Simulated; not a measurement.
# O3PbTi, a composed functional: a self-consistent calculation at fixed positions

Program: an electronic-structure code (development build), plane waves with its own PAW datasets. The cell is strained, with displaced atoms. It was generated, and needn't be a real material.

## Input

Lengths are in Å, energies in eV and positions fractional. Keys for the starting density, mixing and convergence are left out.

```yaml
crystal:
  lattice:
    - [3.9138609, -0.01039797, 0.04360831]
    - [-0.01039797, 3.86929968, -0.05821876]
    - [0.04618756, -0.06166217, 4.04861537]
  atoms:
    - { symbol: O, position: [0.4977173, 0.00353144, 0.61523246] }
    - { symbol: O, position: [0.0068144, 0.50989523, 0.61401005] }
    - { symbol: O, position: [0.49726416, 0.49749786, 0.13175499] }
    - { symbol: Pb, position: [0.99978739, 0.99770018, 0.9870045] }
    - { symbol: Ti, position: [0.50394603, 0.49515366, 0.53136514], spin: 1.0 }
kpoints:
  mp_grid: { grid: [3, 3, 3], shift: [0, 0, 0] }
magnetization:
  spin_polarized: true
scf:
  occupations: { method: fermi_dirac }
hamiltonian:
  pseudopotentials: { kind: paw }
  xc:
    exchange: pbe
    correlation: pbe
    exx: { coeff: 0.47, omega: 0.156 }
basis:
  ecutwfc: 420
```

## Result

The hybrid ran on the mesh above. Its free energy and density were then corrected to a 5×5×5 mesh, by adding the change that a PBE run showed between the two meshes.

- Free energy: -16117.3494 eV per cell, -3223.4699 eV per atom (its zero depends on the PAW datasets)
- Valence electrons: 44
- k-points at the start of the run: 14
- Spin: collinear, with every site's spin moment under 0.01 μB

Electrons near each atom are the smooth valence density's integral over a sphere (radii in Å: O 0.95, Pb 1.40, Ti 1.40). The spheres may overlap, only waves up to 11 Å⁻¹ are summed, and the values aren't ionic charges.

| Atom | Electrons |
|---|---|
| O 1 | 5.82 |
| O 2 | 5.81 |
| O 3 | 5.90 |
| Pb 4 | 11.84 |
| Ti 5 | 12.52 |

Long-wave Fourier components of the smooth valence density, as the integral over the cell of the density times exp(-iG·r), in electrons:

| h k l | d, Å | Re | Im |
|---|---|---|---|
| 0 0 1 | 4.046 | -3.33 | 5.42 |
| 1 0 0 | 3.913 | -4.27 | -0.16 |
| 0 1 0 | 3.868 | -4.26 | -0.01 |
| 1 0 1 | 2.845 | 10.8 | 2.42 |
| 0 1 -1 | 2.839 | 10.9 | -2.37 |
| 1 0 -1 | 2.782 | 10.4 | -2.39 |
| 1 -1 0 | 2.757 | 9.10 | -0.68 |
| 0 1 1 | 2.755 | 10.3 | 2.53 |
| 1 1 0 | 2.744 | 9.08 | 0.77 |
| 1 -1 1 | 2.319 | 8.22 | -5.72 |
| 1 1 -1 | 2.277 | 7.97 | 5.80 |
| 1 1 1 | 2.265 | 7.51 | -6.12 |
| 1 -1 -1 | 2.240 | 7.40 | 6.27 |
| 0 0 2 | 2.023 | 9.22 | -10.4 |

This state isn't known to be the ground state. A hybrid can settle in a wrong state on a partly filled d or f shell, so these values are doubtful.
